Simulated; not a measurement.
# Bi2Ba2S8B2, a composed functional: a self-consistent calculation at fixed positions

Program: an electronic-structure code (development build), plane waves with its own PAW datasets. The cell is strained, with displaced atoms. It was generated, and needn't be a real material.

## Input

Lengths are in Å, energies in eV and positions fractional. Keys for the starting density, mixing and convergence are left out.

```yaml
crystal:
  lattice:
    - [0.040294, 6.359629, 0.032997]
    - [7.495273, -3.131463, 0.127531]
    - [1.382432, -0.029311, -7.481861]
  atoms:
    - { symbol: Bi, position: [0.451292, 0.898863, 0.257662] }
    - { symbol: Bi, position: [0.55685, 0.0962, 0.73677] }
    - { symbol: Ba, position: [0.80992, 0.635628, 0.693551] }
    - { symbol: Ba, position: [0.189453, 0.368211, 0.308352] }
    - { symbol: S, position: [0.341261, 0.680873, 0.55129] }
    - { symbol: S, position: [0.654677, 0.312948, 0.446152] }
    - { symbol: S, position: [0.964812, 0.934296, 0.31637] }
    - { symbol: S, position: [0.034232, 0.070056, 0.684808] }
    - { symbol: S, position: [0.604036, 0.717526, 0.069826] }
    - { symbol: S, position: [0.905705, 0.291635, 0.9312] }
    - { symbol: S, position: [0.388278, 0.279557, 0.936086] }
    - { symbol: S, position: [0.11289, 0.72211, 0.06748] }
    - { symbol: B, position: [0.889929, 0.787134, 0.153827] }
    - { symbol: B, position: [0.096892, 0.198753, 0.850791] }
kpoints:
  mp_grid: { grid: [3, 3, 3], shift: [0.5, 0.5, 0.0] }
magnetization:
  spin_polarized: false
scf:
  occupations: { method: fermi_dirac }
  lower_state_search: "off"
hamiltonian:
  pseudopotentials: { kind: paw }
  xc: { exchange: r2scan, correlation: pbe }
basis:
  ecutwfc: 500
```

## Result

- Free energy: -44322.4170 eV per cell, -3165.8869 eV per atom (its zero depends on the PAW datasets)
- Energy extrapolated to zero smearing: -44322.4170 eV per cell
- Valence electrons: 104
- k-points at the start of the run: 14
- Spin: not polarised

Electrons near each atom are the smooth valence density's integral over a sphere (radii in Å: Bi 1.40, Ba 1.40, S 1.32, B 1.15). The spheres may overlap, only waves up to 11 Å⁻¹ are summed, and the values aren't ionic charges.

| Atom | Electrons |
|---|---|
| Bi 1 | 12.64 |
| Bi 2 | 12.60 |
| Ba 3 | 7.30 |
| Ba 4 | 7.31 |
| S 5 | 5.30 |
| S 6 | 5.31 |
| S 7 | 5.55 |
| S 8 | 5.63 |
| S 9 | 5.54 |
| S 10 | 5.53 |
| S 11 | 5.48 |
| S 12 | 5.52 |
| B 13 | 3.27 |
| B 14 | 3.41 |

Long-wave Fourier components of the smooth valence density, as the integral over the cell of the density times exp(-iG·r), in electrons:

| h k l | d, Å | Re | Im |
|---|---|---|---|
| 0 0 1 | 7.507 | 0.48 | -0.24 |
| 0 1 0 | 7.416 | 13.1 | 0.34 |
| 1 0 0 | 5.875 | -9.79 | 0.04 |
| 1 -1 0 | 5.814 | -8.96 | 1.46 |
| 0 1 1 | 5.766 | 15.8 | 0.51 |
| 0 1 -1 | 4.892 | -16.2 | 0.02 |
| 1 -1 -1 | 4.769 | -7.76 | 0.13 |
| 1 0 1 | 4.756 | -8.50 | 0.08 |
| 1 0 -1 | 4.507 | 14.0 | -1.21 |
| 1 -1 1 | 4.442 | 12.2 | -0.11 |
| 1 1 0 | 3.930 | -8.89 | -0.11 |
| 1 -2 0 | 3.876 | -9.15 | 0.38 |
| 0 0 2 | 3.753 | -16.8 | -0.53 |
| 0 2 0 | 3.708 | -10.8 | 0.10 |

This state isn't known to be the ground state.
